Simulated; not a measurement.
# NiBr3Cs, LDA +U with spin-orbit coupling: a self-consistent calculation at fixed positions

Program: an electronic-structure code (development build), plane waves with its own PAW datasets. The cell is a known structure type with other elements put in, at an estimated volume. It was generated, and needn't be a real material.

## Input

Lengths are in Å, energies in eV and positions fractional. Keys for the starting density, mixing and convergence are left out.

```yaml
crystal:
  lattice:
    - [5.14509524, 0.0, 0.0]
    - [0.0, 5.14509524, 0.0]
    - [0.0, 0.0, 5.14509524]
  atoms:
    - { symbol: Ni, position: [0.0, 0.0, 0.0] }
    - { symbol: Br, position: [0.5, 0.0, 0.0] }
    - { symbol: Br, position: [0.0, 0.5, 0.0] }
    - { symbol: Br, position: [0.0, 0.0, 0.5] }
    - { symbol: Cs, position: [0.5, 0.5, 0.5] }
kpoints:
  mp_grid: { grid: [4, 4, 4], shift: [0.5, 0.5, 0.5] }
magnetization:
  noncollinear: true
  spin_orbit: true
scf:
  occupations: { method: fermi_dirac, width: 0.0262 }
hamiltonian:
  pseudopotentials: { kind: paw_fr }
  xc: lda
  hubbard:
    projectors: all-electron-ortho-atomic
    sites: [{ species: Ni, l: d, u_eff: 7.24 }]
basis:
  ecutwfc: 420
```

## Result

- Free energy: -19366.9432 eV per cell, -3873.3886 eV per atom (its zero depends on the PAW datasets)
- Energy extrapolated to zero smearing: -19366.9431 eV per cell
- Valence electrons: 48
- k-points at the start of the run: 32 (the crystal's symmetry wasn't imposed)
- Spin: spinor wavefunctions, with every site's spin moment under 0.01 μB

Electrons near each atom are the smooth valence density's integral over a sphere (radii in Å: Ni 1.38, Br 1.40, Cs 1.40). The spheres may overlap, only waves up to 11 Å⁻¹ are summed, and the values aren't ionic charges.

| Atom | Electrons |
|---|---|
| Ni 1 | 17.19 |
| Br 2 | 6.10 |
| Br 3 | 6.10 |
| Br 4 | 6.10 |
| Cs 5 | 6.66 |

Eigenvalues of the Hubbard occupation matrices (spin and orbital together):

- Ni 1 3d: 0.31 0.31 0.99 0.99 1.00 1.00 1.00 1.00 1.00 1.00

Long-wave Fourier components of the smooth valence density, as the integral over the cell of the density times exp(-iG·r), in electrons:

| h k l | d, Å | Re | Im |
|---|---|---|---|
| 0 0 1 | 5.145 | 15.2 | 0.00 |
| 0 1 0 | 5.145 | 15.2 | 0.00 |
| 1 0 0 | 5.145 | 15.2 | 0.00 |
| 0 1 1 | 3.638 | 14.8 | 0.00 |
| 0 1 -1 | 3.638 | 14.8 | 0.00 |
| 1 0 1 | 3.638 | 14.8 | 0.00 |
| 1 0 -1 | 3.638 | 14.8 | 0.00 |
| 1 1 0 | 3.638 | 14.8 | 0.00 |
| 1 -1 0 | 3.638 | 14.8 | 0.00 |
| 1 1 1 | 2.970 | 2.09 | 0.00 |
| 1 1 -1 | 2.970 | 2.10 | 0.00 |
| 1 -1 1 | 2.970 | 2.10 | 0.00 |
| 1 -1 -1 | 2.970 | 2.10 | 0.00 |
| 0 0 2 | 2.572 | 20.5 | 0.00 |

A later search on this cell and these settings reached a state 149 meV per atom lower, so the state above isn't the ground state.
